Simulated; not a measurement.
# TeHfS3Cu3, PBE with spin-orbit coupling: a self-consistent calculation at fixed positions

Program: an electronic-structure code (development build), plane waves with its own PAW datasets. The cell is a known structure type with other elements put in, at an estimated volume. It was generated, and needn't be a real material.

## Input

Lengths are in Å, energies in eV and positions fractional. Keys for the starting density, mixing and convergence are left out.

```yaml
crystal:
  lattice:
    - [3.598593, 2.077651, 3.389845]
    - [-3.598593, 2.077651, 3.389845]
    - [0.0, -4.155302, 3.389845]
  atoms:
    - { symbol: Te, position: [0.25, 0.25, 0.25] }
    - { symbol: Hf, position: [0.5705, 0.5705, 0.5705] }
    - { symbol: S, position: [0.97437, 0.46562, 0.97437] }
    - { symbol: S, position: [0.97437, 0.97437, 0.46562] }
    - { symbol: S, position: [0.46562, 0.97437, 0.97437] }
    - { symbol: Cu, position: [0.76984, 0.19811, 0.76984], spin: 1, spin_axis: [0.0, -0.77487, 0.63213] }
    - { symbol: Cu, position: [0.76984, 0.76984, 0.19811], spin: 1, spin_axis: [0.0, -0.77487, 0.63213] }
    - { symbol: Cu, position: [0.19811, 0.76984, 0.76984], spin: 1, spin_axis: [0.0, -0.77487, 0.63213] }
kpoints:
  mp_grid: { grid: [4, 4, 4], shift: [0.0, 0.0, 0.0] }
magnetization:
  noncollinear: true
  spin_orbit: true
scf:
  occupations: { method: fermi_dirac }
hamiltonian:
  pseudopotentials: { kind: paw_fr }
  xc: pbe
basis:
  ecutwfc: 420
```

## Result

- Free energy: -45301.5854 eV per cell, -5662.6982 eV per atom (its zero depends on the PAW datasets)
- Energy extrapolated to zero smearing: -45301.4915 eV per cell
- Valence electrons: 117
- k-points at the start of the run: 36
- Spin: spinor wavefunctions, with every site's spin moment under 0.01 μB

Electrons near each atom are the smooth valence density's integral over a sphere (radii in Å: Te 1.40, Hf 1.40, S 1.32, Cu 1.40). The spheres may overlap, only waves up to 11 Å⁻¹ are summed, and the values aren't ionic charges.

| Atom | Electrons |
|---|---|
| Te 1 | 14.37 |
| Hf 2 | 24.02 |
| S 3 | 5.55 |
| S 4 | 5.55 |
| S 5 | 5.55 |
| Cu 6 | 18.95 |
| Cu 7 | 18.95 |
| Cu 8 | 18.95 |

Long-wave Fourier components of the smooth valence density, as its integral over the cell times exp(-iG·r), in electrons:

| h k l | d, Å | Re | Im |
|---|---|---|---|
| 0 0 1 | 5.314 | -5.89 | 14.9 |
| 1 0 0 | 5.314 | -5.89 | 14.9 |
| 0 1 0 | 5.314 | -5.89 | 14.9 |
| 1 1 0 | 3.940 | 13.9 | -6.70 |
| 1 0 1 | 3.940 | 13.9 | -6.70 |
| 0 1 1 | 3.940 | 13.9 | -6.70 |
| 1 0 -1 | 3.599 | 14.0 | 0.00 |
| 0 1 -1 | 3.599 | 14.0 | 0.00 |
| 1 -1 0 | 3.599 | 14.0 | 0.00 |
| 1 1 1 | 3.390 | -16.0 | 69.3 |
| 1 1 -1 | 2.980 | -21.7 | -43.0 |
| 1 -1 1 | 2.980 | -21.7 | -43.0 |
| 1 -1 -1 | 2.980 | -21.7 | 43.0 |
| 0 0 2 | 2.657 | -30.0 | -11.8 |

This state isn't known to be the ground state.
